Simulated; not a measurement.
# La3S3F3, PBE: a self-consistent calculation at fixed positions

Program: an electronic-structure code (development build), plane waves with its own PAW datasets. The cell is a known structure type with other elements put in, then strained and with its atoms displaced. It was generated, and needn't be a real material.

## Input

Lengths are in Å, energies in eV and positions fractional. Keys for the starting density, mixing and convergence are left out.

```yaml
crystal:
  lattice:
    - [4.586153, 7.889019, 0.013176]
    - [-4.756394, 7.987308, 0.155897]
    - [-0.055549, 0.037993, 3.563299]
  atoms:
    - { symbol: La, position: [0.760155, 0.377587, 0.559402] }
    - { symbol: La, position: [0.355189, 0.816511, 0.526036] }
    - { symbol: La, position: [0.853515, 0.777807, 0.420487] }
    - { symbol: S, position: [0.17978, 0.159167, 0.457495] }
    - { symbol: S, position: [0.209406, 0.606673, 0.490567] }
    - { symbol: S, position: [0.633961, 0.188535, 0.449652] }
    - { symbol: F, position: [0.515003, 0.998774, 0.961219] }
    - { symbol: F, position: [0.9881, 0.513839, 0.010152] }
    - { symbol: F, position: [0.502976, 0.534693, 0.938022] }
kpoints:
  mp_grid: { grid: [3, 3, 5], shift: [0.5, 0.0, 0.0] }
magnetization:
  spin_polarized: false
scf:
  occupations: { method: fermi_dirac }
  lower_state_search: "off"
hamiltonian:
  pseudopotentials: { kind: paw }
  xc: pbe
basis:
  ecutwfc: 420
```

## Result

- Free energy: -23886.4500 eV per cell, -2654.0500 eV per atom (its zero depends on the PAW datasets)
- Energy extrapolated to zero smearing: -23886.3750 eV per cell
- Valence electrons: 72
- k-points at the start of the run: 23
- Spin: not polarised

Electrons near each atom are the smooth valence density's integral over a sphere (radii in Å: La 1.40, S 1.32, F 0.96). The spheres may overlap, only waves up to 11 Å⁻¹ are summed, and the values aren't ionic charges.

| Atom | Electrons |
|---|---|
| La 1 | 8.21 |
| La 2 | 8.16 |
| La 3 | 8.08 |
| S 4 | 5.01 |
| S 5 | 5.10 |
| S 6 | 5.12 |
| F 7 | 6.55 |
| F 8 | 6.59 |
| F 9 | 6.64 |

Long-wave Fourier components of the smooth valence density, as its integral over the cell times exp(-iG·r), in electrons:

| h k l | d, Å | Re | Im |
|---|---|---|---|
| 0 1 0 | 8.122 | -7.13 | 6.64 |
| 1 0 0 | 7.976 | -6.26 | 4.08 |
| 1 1 0 | 7.936 | -1.32 | -3.80 |
| 1 -1 0 | 4.669 | -15.5 | -4.60 |
| 1 2 0 | 4.644 | -15.3 | -2.34 |
| 2 1 0 | 4.562 | -18.2 | 3.25 |
| 0 2 0 | 4.061 | 5.06 | -1.38 |
| 2 0 0 | 3.988 | 3.35 | 2.78 |
| 2 2 0 | 3.968 | 6.79 | -11.1 |
| 0 0 1 | 3.562 | -7.12 | 1.43 |
| 0 1 1 | 3.307 | -4.46 | -2.60 |
| 1 1 1 | 3.275 | -5.23 | 4.68 |
| 1 0 -1 | 3.271 | -5.61 | 6.04 |
| 1 0 1 | 3.233 | -4.97 | -4.76 |

This state isn't known to be the ground state.
